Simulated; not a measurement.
# Er2In2S4O2, PBE: a self-consistent calculation at fixed positions

Program: an electronic-structure code (development build), plane waves with its own PAW datasets. The cell is a known structure type with other elements put in, then strained and with its atoms displaced. It was generated, and needn't be a real material.

## Input

Lengths are in Å, energies in eV and positions fractional. Keys for the starting density, mixing and convergence are left out.

```yaml
crystal:
  lattice:
    - [4.02481, -0.166101, 0.046987]
    - [-0.166376, 3.922024, -0.003326]
    - [0.149471, -0.010563, 12.244725]
  atoms:
    - { symbol: Er, position: [0.245585, 0.266641, 0.094224] }
    - { symbol: Er, position: [0.74471, 0.736907, 0.909169] }
    - { symbol: In, position: [0.269452, 0.262031, 0.61036] }
    - { symbol: In, position: [0.732682, 0.783382, 0.394361] }
    - { symbol: S, position: [0.249318, 0.260537, 0.405229] }
    - { symbol: S, position: [0.751121, 0.759266, 0.600068] }
    - { symbol: S, position: [0.290949, 0.255033, 0.793559] }
    - { symbol: S, position: [0.779734, 0.748395, 0.203957] }
    - { symbol: O, position: [0.7425, 0.231589, 0.006909] }
    - { symbol: O, position: [0.248713, 0.757055, 0.00358] }
kpoints:
  mp_grid: { grid: [5, 5, 2], shift: [0.0, 0.5, 0.5] }
magnetization:
  spin_polarized: false
scf:
  occupations: { method: fermi_dirac }
  lower_state_search: "off"
hamiltonian:
  pseudopotentials: { kind: paw }
  xc: pbe
basis:
  ecutwfc: 420
```

## Result

- Free energy: -40120.9315 eV per cell, -4012.0931 eV per atom (its zero depends on the PAW datasets)
- Energy extrapolated to zero smearing: -40120.3564 eV per cell
- Valence electrons: 106
- k-points at the start of the run: 25
- Spin: not polarised

Electrons near each atom are the smooth valence density's integral over a sphere (radii in Å: Er 1.40, In 1.40, S 1.32, O 0.95). The spheres may overlap, only waves up to 11 Å⁻¹ are summed, and the values aren't ionic charges.

| Atom | Electrons |
|---|---|
| Er 1 | 20.00 |
| Er 2 | 19.95 |
| In 3 | 11.55 |
| In 4 | 11.48 |
| S 5 | 5.34 |
| S 6 | 5.34 |
| S 7 | 5.41 |
| S 8 | 5.34 |
| O 9 | 5.66 |
| O 10 | 5.67 |

Long-wave Fourier components of the smooth valence density, as its integral over the cell times exp(-iG·r), in electrons:

| h k l | d, Å | Re | Im |
|---|---|---|---|
| 0 0 1 | 12.242 | 21.9 | -0.30 |
| 0 0 2 | 6.121 | 26.3 | -1.47 |
| 0 0 3 | 4.081 | 9.00 | -1.45 |
| 1 0 0 | 4.013 | -2.65 | 0.07 |
| 0 1 0 | 3.912 | -1.28 | -0.10 |
| 1 0 1 | 3.841 | -2.83 | -2.10 |
| 1 0 -1 | 3.787 | 5.33 | 2.34 |
| 0 1 -1 | 3.727 | 1.44 | 1.52 |
| 0 1 1 | 3.726 | -6.82 | -0.86 |
| 1 0 2 | 3.393 | -35.5 | -0.60 |
| 1 0 -2 | 3.320 | 34.4 | 2.33 |
| 0 1 -2 | 3.296 | 34.8 | -1.17 |
| 0 1 2 | 3.296 | -34.8 | 3.07 |
| 0 0 4 | 3.061 | -26.5 | 0.82 |

This state isn't known to be the ground state.
